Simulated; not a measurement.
# Ca2H2I2C4B4Tb2, PBE: a self-consistent calculation at fixed positions

Program: an electronic-structure code (development build), plane waves with its own PAW datasets. The cell is a stack of two films. It was generated, and needn't be a real material.

## Input

Lengths are in Å, energies in eV and positions fractional. Keys for the starting density, mixing and convergence are left out.

```yaml
crystal:
  lattice:
    - [3.807832, -0.024537, -0.041965]
    - [0.0529, -8.053117, -0.163011]
    - [-0.097448, 0.175574, 8.730852]
  atoms:
    - { symbol: Ca, position: [0.881035, 0.620243, 0.392104] }
    - { symbol: Ca, position: [0.361975, 0.306245, 0.144353] }
    - { symbol: H, position: [0.832206, 0.460437, 0.120549] }
    - { symbol: H, position: [0.396023, 0.443748, 0.384165] }
    - { symbol: I, position: [0.873819, 0.119908, 0.389465] }
    - { symbol: I, position: [0.375032, 0.770377, 0.127529] }
    - { symbol: C, position: [0.149616, 0.37882, 0.882687] }
    - { symbol: C, position: [0.145392, 0.734105, 0.762544] }
    - { symbol: C, position: [0.145128, 0.06131, 0.88824] }
    - { symbol: C, position: [0.111687, 0.229064, 0.641035] }
    - { symbol: B, position: [0.112774, 0.601934, 0.893038] }
    - { symbol: B, position: [0.143102, 0.737032, 0.606514] }
    - { symbol: B, position: [0.094477, 0.884743, 0.896059] }
    - { symbol: B, position: [0.130402, 0.21941, 0.773764] }
    - { symbol: Tb, position: [0.638826, 0.477079, 0.722997] }
    - { symbol: Tb, position: [0.653073, 0.970147, 0.707114] }
kpoints:
  mp_grid: { grid: [5, 3, 2], shift: [0.5, 0.0, 0.5] }
magnetization:
  spin_polarized: false
scf:
  occupations: { method: fermi_dirac }
  lower_state_search: "off"
hamiltonian:
  pseudopotentials: { kind: paw }
  xc: pbe
basis:
  ecutwfc: 420
```

## Result

- Free energy: -40189.5588 eV per cell, -2511.8474 eV per atom (its zero depends on the PAW datasets)
- Energy extrapolated to zero smearing: -40188.7693 eV per cell
- Valence electrons: 122
- k-points at the start of the run: 15
- Spin: not polarised

Electrons near each atom are the smooth valence density's integral over a sphere (radii in Å: Ca 1.40, H 0.66, I 1.40, C 1.06, B 1.15, Tb 1.40). The spheres may overlap, only waves up to 11 Å⁻¹ are summed, and the values aren't ionic charges.

| Atom | Electrons |
|---|---|
| Ca 1 | 8.54 |
| Ca 2 | 8.44 |
| H 3 | 0.62 |
| H 4 | 0.63 |
| I 5 | 15.07 |
| I 6 | 15.11 |
| C 7 | 3.80 |
| C 8 | 4.39 |
| C 9 | 4.02 |
| C 10 | 4.18 |
| B 11 | 2.92 |
| B 12 | 3.36 |
| B 13 | 3.42 |
| B 14 | 4.59 |
| Tb 15 | 16.94 |
| Tb 16 | 16.94 |

Long-wave Fourier components of the smooth valence density, as its integral over the cell times exp(-iG·r), in electrons:

| h k l | d, Å | Re | Im |
|---|---|---|---|
| 0 0 1 | 8.724 | -4.20 | 18.1 |
| 0 1 0 | 8.048 | 2.75 | 2.10 |
| 0 1 -1 | 6.037 | -6.25 | 8.64 |
| 0 1 1 | 5.800 | -3.86 | 7.22 |
| 0 0 2 | 4.362 | -27.7 | -6.26 |
| 0 2 0 | 4.024 | 5.47 | -2.83 |
| 0 1 -2 | 3.901 | -8.13 | -2.34 |
| 1 0 0 | 3.807 | -3.29 | 7.29 |
| 0 1 2 | 3.772 | 12.6 | 2.96 |
| 0 2 -1 | 3.711 | 0.52 | -11.1 |
| 0 2 1 | 3.599 | -24.2 | 46.5 |
| 1 0 -1 | 3.517 | 0.72 | -19.4 |
| 1 0 1 | 3.462 | -22.7 | -29.5 |
| 1 1 0 | 3.458 | 9.52 | -3.65 |

This state isn't known to be the ground state.
